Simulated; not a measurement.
# TeO2Re2, PBE +U with spin-orbit coupling: a self-consistent calculation at fixed positions

Program: an electronic-structure code (development build), plane waves with its own PAW datasets. The cell is a known structure type with other elements put in, at an estimated volume. It was generated, and needn't be a real material.

## Input

Lengths are in Å, energies in eV and positions fractional. Keys for the starting density, mixing and convergence are left out.

```yaml
crystal:
  lattice:
    - [0.0, 3.56563694, 0.0]
    - [3.56563694, 0.0, 0.0]
    - [1.78281797, 1.78281797, -5.63600411]
  atoms:
    - { symbol: Te, position: [0.0, 0.0, 0.0] }
    - { symbol: O, position: [0.25, 0.75, 0.5] }
    - { symbol: O, position: [0.75, 0.25, 0.5] }
    - { symbol: Re, position: [0.33839, 0.33839, 0.32322], spin: 2, spin_axis: [0.0, 1.0, 0.0] }
    - { symbol: Re, position: [0.66161, 0.66161, 0.67678], spin: 2, spin_axis: [0.0, 1.0, 0.0] }
kpoints:
  mp_grid: { grid: [5, 5, 3], shift: [0.5, 0.5, 0.5] }
magnetization:
  noncollinear: true
  spin_orbit: true
scf:
  occupations: { method: fermi_dirac }
hamiltonian:
  pseudopotentials: { kind: paw_fr }
  xc: pbe
  hubbard:
    projectors: all-electron-ortho-atomic
    sites: [{ species: Re, l: d, u: 1.92, j: 0.72 }]
basis:
  ecutwfc: 420
```

## Result

- Free energy: -29898.8557 eV per cell, -5979.7711 eV per atom (its zero depends on the PAW datasets)
- Energy extrapolated to zero smearing: -29898.7990 eV per cell
- Valence electrons: 58
- k-points at the start of the run: 38
- Spin: spinor wavefunctions
- Total spin moment of the cell: about (0.0, 0.0, 0.0) μB

Electrons near each atom are the smooth valence density's integral over a sphere (radii in Å: Te 1.40, O 0.95, Re 1.40). The spheres may overlap, only waves up to 11 Å⁻¹ are summed, and the values aren't ionic charges. The spin moments are the program's own, under a smooth weight round each atom that overlaps its neighbours', so an atom can show some of a neighbour's spin and they needn't add up to the total.

| Atom | Electrons | Spin moment (x, y, z), μB |
|---|---|---|
| Te 1 | 14.11 | 0.00, 0.00, 0.00 |
| O 2 | 5.85 | 0.00, 0.00, 0.00 |
| O 3 | 5.85 | 0.00, 0.00, 0.00 |
| Re 4 | 13.83 | -0.01, 0.01, 0.01 |
| Re 5 | 13.83 | -0.01, 0.01, 0.01 |

Eigenvalues of the Hubbard occupation matrices (spin and orbital together):

- Re 4 5d: 0.28 0.28 0.38 0.38 0.41 0.42 0.87 0.87 0.87 0.88
- Re 5 5d: 0.28 0.28 0.38 0.38 0.41 0.42 0.87 0.87 0.87 0.88

Long-wave Fourier components of the smooth valence density, as its integral over the cell times exp(-iG·r), in electrons:

| h k l | d, Å | Re | Im |
|---|---|---|---|
| 0 0 1 | 5.636 | -8.43 | 0.00 |
| 0 1 0 | 3.400 | 0.59 | 0.00 |
| 0 1 1 | 3.400 | 0.59 | 0.00 |
| 1 0 0 | 3.400 | 0.59 | 0.00 |
| 1 0 1 | 3.400 | 0.59 | 0.00 |
| 0 0 2 | 2.818 | 8.08 | 0.00 |
| 0 1 2 | 2.586 | 21.8 | 0.00 |
| 0 1 -1 | 2.586 | 21.8 | 0.00 |
| 1 0 2 | 2.586 | 21.8 | 0.00 |
| 1 0 -1 | 2.586 | 21.8 | 0.00 |
| 1 1 1 | 2.521 | 13.7 | 0.00 |
| 1 -1 0 | 2.521 | 13.7 | 0.00 |
| 1 -1 1 | 2.301 | 9.00 | 0.00 |
| 1 -1 -1 | 2.301 | 9.00 | 0.00 |

This state isn't known to be the ground state.
